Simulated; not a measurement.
# Ba2BiSbO6, HSE06: a self-consistent calculation at fixed positions

Program: an electronic-structure code (development build), plane waves with its own PAW datasets. The cell is strained, with displaced atoms. It was generated, and needn't be a real material. It carries a charge of +2 e.

## Input

Lengths are in Å, energies in eV and positions fractional. Keys for the starting density, mixing and convergence are left out.

```yaml
crystal:
  lattice:
    - [-0.002935, 5.97075, -0.001851]
    - [2.98239, -2.988155, 4.206203]
    - [3.031373, 2.985196, -4.220547]
  atoms:
    - { symbol: Ba, position: [0.234399, 0.748266, 0.257755] }
    - { symbol: Ba, position: [0.760906, 0.248605, 0.734581] }
    - { symbol: Bi, position: [0.000684, 0.00436, 0.002149] }
    - { symbol: Sb, position: [0.508633, 0.494727, 0.491819] }
    - { symbol: O, position: [0.280376, 0.327328, 0.771655] }
    - { symbol: O, position: [0.73211, 0.659696, 0.210525] }
    - { symbol: O, position: [0.2448, 0.243081, 0.282371] }
    - { symbol: O, position: [0.287959, 0.751371, 0.698901] }
    - { symbol: O, position: [0.796759, 0.786044, 0.697942] }
    - { symbol: O, position: [0.708305, 0.24521, 0.298102] }
kpoints:
  mp_grid: { grid: [2, 2, 2], shift: [0, 0, 0] }
magnetization:
  spin_polarized: false
scf:
  occupations: { method: gaussian, width: 0.2706 }
hamiltonian:
  pseudopotentials: { kind: paw }
  xc: hse06
total_charge: 2
basis:
  ecutwfc: 420
```

## Result

The hybrid ran on the mesh above. Its free energy and density were then corrected to a 4×4×4 mesh, by adding the change that a PBE run showed between the two meshes.

- Free energy: -34225.0325 eV per cell, -3422.5033 eV per atom (its zero depends on the PAW datasets)
- Valence electrons: 84
- k-points at the start of the run: 8
- Spin: not polarised

Electrons near each atom are the smooth valence density's integral over a sphere (radii in Å: Ba 1.40, Bi 1.40, Sb 1.40, O 0.95). The spheres may overlap, only waves up to 11 Å⁻¹ are summed, and the values aren't ionic charges.

| Atom | Electrons |
|---|---|
| Ba 1 | 7.30 |
| Ba 2 | 7.30 |
| Bi 3 | 12.44 |
| Sb 4 | 13.82 |
| O 5 | 5.67 |
| O 6 | 5.67 |
| O 7 | 5.65 |
| O 8 | 5.61 |
| O 9 | 5.62 |
| O 10 | 5.69 |

Long-wave Fourier components of the smooth valence density, as the integral over the cell of the density times exp(-iG·r), in electrons:

| h k l | d, Å | Re | Im |
|---|---|---|---|
| 0 0 1 | 4.915 | -5.57 | -0.84 |
| 0 1 0 | 4.875 | -4.34 | -1.05 |
| 1 -1 1 | 4.873 | -4.29 | 0.50 |
| 1 0 0 | 4.870 | -2.03 | 0.35 |
| 1 -1 0 | 4.239 | 19.8 | -1.97 |
| 1 0 1 | 4.235 | 19.8 | 0.48 |
| 0 1 -1 | 4.212 | 19.4 | -1.49 |
| 0 1 1 | 3.007 | 12.4 | 1.42 |
| 1 0 -1 | 2.996 | 14.5 | -1.63 |
| 1 -1 2 | 2.996 | 14.6 | -0.33 |
| 2 -1 1 | 2.985 | 14.2 | -0.24 |
| 1 -2 1 | 2.980 | 15.6 | 1.21 |
| 1 1 0 | 2.977 | 16.3 | 1.83 |
| 1 -1 -1 | 2.565 | 5.88 | 0.89 |

This state isn't known to be the ground state.
